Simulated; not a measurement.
# Ti3O8, a composed functional: a self-consistent calculation at fixed positions

Program: an electronic-structure code (development build), plane waves with its own PAW datasets. The system is an isolated atom, molecule or cluster in a periodic box.

## Input

Lengths are in Å, energies in eV and positions fractional. Keys for the starting density, mixing and convergence are left out.

```yaml
crystal:
  lattice:
    - [17.440227, 0.0, 0.0]
    - [0.0, 17.440227, 0.0]
    - [0.0, 0.0, 17.440227]
  atoms:
    - { symbol: Ti, position: [0.5, 0.5, 0.5], spin: 1 }
    - { symbol: O, position: [0.5, 0.5, 0.401755438] }
    - { symbol: O, position: [0.605027528, 0.5, 0.525570502] }
    - { symbol: O, position: [0.394972472, 0.5, 0.525570502] }
    - { symbol: O, position: [0.5, 0.605027528, 0.525570502] }
    - { symbol: O, position: [0.5, 0.394972472, 0.525570502] }
    - { symbol: Ti, position: [0.5, 0.710055056, 0.5], spin: 1 }
    - { symbol: O, position: [0.5, 0.710055056, 0.401755438] }
    - { symbol: Ti, position: [0.5, 0.289944944, 0.5], spin: 1 }
    - { symbol: O, position: [0.5, 0.289944944, 0.401755438] }
    - { symbol: O, position: [0.394972472, 0.289944944, 0.525570502] }
kpoints:
  mp_grid: { grid: [1, 1, 1], shift: [0.0, 0.0, 0.0] }
magnetization:
  spin_polarized: true
scf:
  occupations: { method: cold, width: 0.1473 }
hamiltonian:
  pseudopotentials: { kind: paw }
  xc: { exchange: r2scan, correlation: pbesol }
basis:
  ecutwfc: 500
```

## Result

- Free energy: -12072.7128 eV per cell, -1097.5193 eV per atom (its zero depends on the PAW datasets)
- Energy extrapolated to zero smearing: -12072.7128 eV per cell
- Valence electrons: 84
- k-points at the start of the run: 1
- Spin: collinear
- Total spin moment of the cell: about 2.0 μB

Electrons near each atom are the smooth valence density's integral over a sphere (radii in Å: Ti 1.40, O 0.95). The spheres may overlap, only waves up to 11 Å⁻¹ are summed, and the values aren't ionic charges. The spin moments are the program's own, from other spheres that don't overlap.

| Atom | Electrons | Spin moment, μB |
|---|---|---|
| Ti 1 | 12.72 | -0.06 |
| O 2 | 5.52 | 0.62 |
| O 3 | 5.42 | -0.68 |
| O 4 | 5.39 | 0.95 |
| O 5 | 5.68 | 0.01 |
| O 6 | 5.70 | 0.07 |
| Ti 7 | 11.46 | -0.02 |
| O 8 | 5.58 | 0.01 |
| Ti 9 | 11.93 | -0.09 |
| O 10 | 5.61 | 0.14 |
| O 11 | 5.41 | 0.75 |

Long-wave Fourier components of the smooth valence density, as its integral over the cell times exp(-iG·r), in electrons:

| h k l | d, Å | Re | Im |
|---|---|---|---|
| 0 0 1 | 17.440 | -79.0 | -6.08 |
| 0 1 0 | 17.440 | -50.0 | -6.35 |
| 1 0 0 | 17.440 | -79.0 | -3.87 |
| 0 1 1 | 12.332 | 48.3 | 7.71 |
| 0 1 -1 | 12.332 | 46.4 | 4.63 |
| 1 0 1 | 12.332 | 74.8 | 10.4 |
| 1 0 -1 | 12.332 | 73.5 | -2.87 |
| 1 1 0 | 12.332 | 42.7 | 5.87 |
| 1 -1 0 | 12.332 | 50.2 | -4.09 |
| 1 1 1 | 10.069 | -41.1 | -8.31 |
| 1 1 -1 | 10.069 | -39.3 | -3.10 |
| 1 -1 1 | 10.069 | -46.9 | 2.59 |
| 1 -1 -1 | 10.069 | -48.1 | 5.35 |
| 0 0 2 | 8.720 | 65.9 | 7.93 |

A later search on this cell and these settings reached a state 12 meV per atom lower, so the state above isn't the ground state.
